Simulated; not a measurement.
# Cu2O4Ga2, PBE with spin-orbit coupling: a self-consistent calculation at fixed positions

Program: an electronic-structure code (development build), plane waves with its own PAW datasets. The cell is strained, with displaced atoms. It was generated, and needn't be a real material.

## Input

Lengths are in Å, energies in eV and positions fractional. Keys for the starting density, mixing and convergence are left out.

```yaml
crystal:
  lattice:
    - [1.484909, 2.591498, 0.021327]
    - [-1.487927, 2.59324, 0.024116]
    - [-0.010598, 0.099692, 11.38446]
  atoms:
    - { symbol: Cu, position: [0.333278, 0.335676, 0.256472], spin: 1, spin_axis: [-0.00093, 0.00876, 0.99996] }
    - { symbol: Cu, position: [0.677705, 0.668597, 0.751807], spin: 1, spin_axis: [-0.00093, 0.00876, 0.99996] }
    - { symbol: O, position: [0.362477, 0.313162, 0.08547] }
    - { symbol: O, position: [0.660481, 0.672754, 0.586071] }
    - { symbol: O, position: [0.327934, 0.342349, 0.404842] }
    - { symbol: O, position: [0.6657, 0.693039, 0.906085] }
    - { symbol: Ga, position: [0.995272, 0.004381, 0.001492] }
    - { symbol: Ga, position: [0.019954, 0.997068, 0.497536] }
kpoints:
  mp_grid: { grid: [7, 7, 2], shift: [0.5, 0.5, 0.5] }
magnetization:
  noncollinear: true
  spin_orbit: true
scf:
  occupations: { method: cold, width: 0.2015 }
hamiltonian:
  pseudopotentials: { kind: paw_fr }
  xc: pbe
basis:
  ecutwfc: 420
```

## Result

- Free energy: -23087.0630 eV per cell, -2885.8829 eV per atom (its zero depends on the PAW datasets)
- Energy extrapolated to zero smearing: -23087.0630 eV per cell
- Valence electrons: 88
- k-points at the start of the run: 98
- Spin: spinor wavefunctions, with every site's spin moment under 0.01 μB

Electrons near each atom are the smooth valence density's integral over a sphere (radii in Å: Cu 1.40, O 0.95, Ga 1.40). The spheres may overlap, only waves up to 11 Å⁻¹ are summed, and the values aren't ionic charges.

| Atom | Electrons |
|---|---|
| Cu 1 | 19.23 |
| Cu 2 | 19.07 |
| O 3 | 5.76 |
| O 4 | 5.75 |
| O 5 | 5.84 |
| O 6 | 5.78 |
| Ga 7 | 12.84 |
| Ga 8 | 12.80 |

Long-wave Fourier components of the smooth valence density, as the integral over the cell of the density times exp(-iG·r), in electrons:

| h k l | d, Å | Re | Im |
|---|---|---|---|
| 0 0 1 | 11.383 | -0.50 | -0.30 |
| 0 0 2 | 5.692 | -2.66 | 2.49 |
| 0 0 3 | 3.794 | 1.57 | -0.82 |
| 0 0 4 | 2.846 | 34.8 | -3.96 |
| 1 1 0 | 2.592 | -5.99 | 0.34 |
| 0 1 0 | 2.580 | -3.94 | 0.35 |
| 1 0 0 | 2.578 | -4.79 | -0.09 |
| 1 1 1 | 2.537 | 29.7 | -0.87 |
| 0 1 1 | 2.522 | -29.4 | 0.29 |
| 1 1 -1 | 2.518 | -29.7 | 2.55 |
| 1 0 1 | 2.518 | -30.7 | 2.89 |
| 0 1 -1 | 2.511 | 31.5 | -0.48 |
| 1 0 -1 | 2.510 | 30.2 | 1.36 |
| 1 1 2 | 2.375 | 25.1 | -2.58 |

This state isn't known to be the ground state.
